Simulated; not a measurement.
# Fe5Dy, r2SCAN with spin-orbit coupling: a self-consistent calculation at fixed positions

Program: an electronic-structure code (development build), plane waves with its own PAW datasets. The cell is strained, with displaced atoms. It was generated, and needn't be a real material.

## Input

Lengths are in Å, energies in eV and positions fractional. Keys for the starting density, mixing and convergence are left out.

```yaml
crystal:
  lattice:
    - [2.459201, 4.366812, 0.00243]
    - [-2.445651, 4.358989, -0.034388]
    - [0.030807, -0.015438, 4.090625]
  atoms:
    - { symbol: Fe, position: [0.346088, 0.386537, 0.997504], spin: 4, spin_axis: [0.4907, 0.87133, 0.00048] }
    - { symbol: Fe, position: [0.671715, 0.639731, 0.994726], spin: 4, spin_axis: [0.4907, 0.87133, 0.00048] }
    - { symbol: Fe, position: [0.420624, 0.519753, 0.494794], spin: 4, spin_axis: [0.4907, 0.87133, 0.00048] }
    - { symbol: Fe, position: [0.555947, 0.973552, 0.478652], spin: 4, spin_axis: [0.4907, 0.87133, 0.00048] }
    - { symbol: Fe, position: [0.989131, 0.499824, 0.487282], spin: 4, spin_axis: [0.4907, 0.87133, 0.00048] }
    - { symbol: Dy, position: [0.018022, 0.987373, 0.957697], spin: 5, spin_axis: [0.4907, 0.87133, 0.00048] }
kpoints:
  mp_grid: { grid: [4, 4, 5], shift: [0.0, 0.5, 0.5] }
magnetization:
  noncollinear: true
  spin_orbit: true
scf:
  occupations: { method: fermi_dirac }
hamiltonian:
  pseudopotentials: { kind: paw_fr }
  xc: r2scan
basis:
  ecutwfc: 500
```

## Result

- Free energy: -33019.3881 eV per cell, -5503.2314 eV per atom (its zero depends on the PAW datasets)
- Energy extrapolated to zero smearing: -33019.3009 eV per cell
- Valence electrons: 100
- k-points at the start of the run: 80
- Spin: spinor wavefunctions
- Total spin moment of the cell: about (8.4, 14.9, 0.0) μB

Electrons near each atom are the smooth valence density's integral over a sphere (radii in Å: Fe 1.40, Dy 1.40). The spheres may overlap, only waves up to 11 Å⁻¹ are summed, and the values aren't ionic charges. The spin moments are the program's own, under a smooth weight round each atom that overlaps its neighbours', so an atom can show some of a neighbour's spin and they needn't add up to the total.

| Atom | Electrons | Spin moment (x, y, z), μB |
|---|---|---|
| Fe 1 | 16.03 | 1.24, 2.21, 0.00 |
| Fe 2 | 15.83 | 1.27, 2.25, 0.00 |
| Fe 3 | 16.14 | 1.23, 2.18, 0.00 |
| Fe 4 | 15.77 | 1.34, 2.38, 0.00 |
| Fe 5 | 16.02 | 1.23, 2.19, 0.00 |
| Dy 6 | 17.89 | 2.21, 3.94, 0.00 |

Long-wave Fourier components of the smooth valence density, as its integral over the cell times exp(-iG·r), in electrons:

| h k l | d, Å | Re | Im |
|---|---|---|---|
| 1 1 0 | 4.363 | -5.15 | 6.93 |
| 1 0 0 | 4.281 | -9.61 | -1.86 |
| 0 1 0 | 4.269 | -16.9 | 6.69 |
| 0 0 1 | 4.090 | 1.55 | 1.37 |
| 1 1 -1 | 2.995 | 17.8 | -10.3 |
| 0 1 -1 | 2.979 | 7.78 | -3.69 |
| 1 1 1 | 2.973 | 19.0 | 0.05 |
| 1 0 1 | 2.971 | 9.94 | 3.90 |
| 1 0 -1 | 2.943 | 8.70 | -3.71 |
| 0 1 1 | 2.929 | 7.41 | 1.60 |
| 2 1 0 | 2.505 | 21.9 | -19.7 |
| 1 2 0 | 2.498 | 18.0 | -5.07 |
| 1 -1 0 | 2.452 | 19.4 | 8.55 |
| 2 2 0 | 2.181 | 18.1 | 7.91 |

This state isn't known to be the ground state. An open f shell has many self-consistent states, and a run often ends in a higher one.
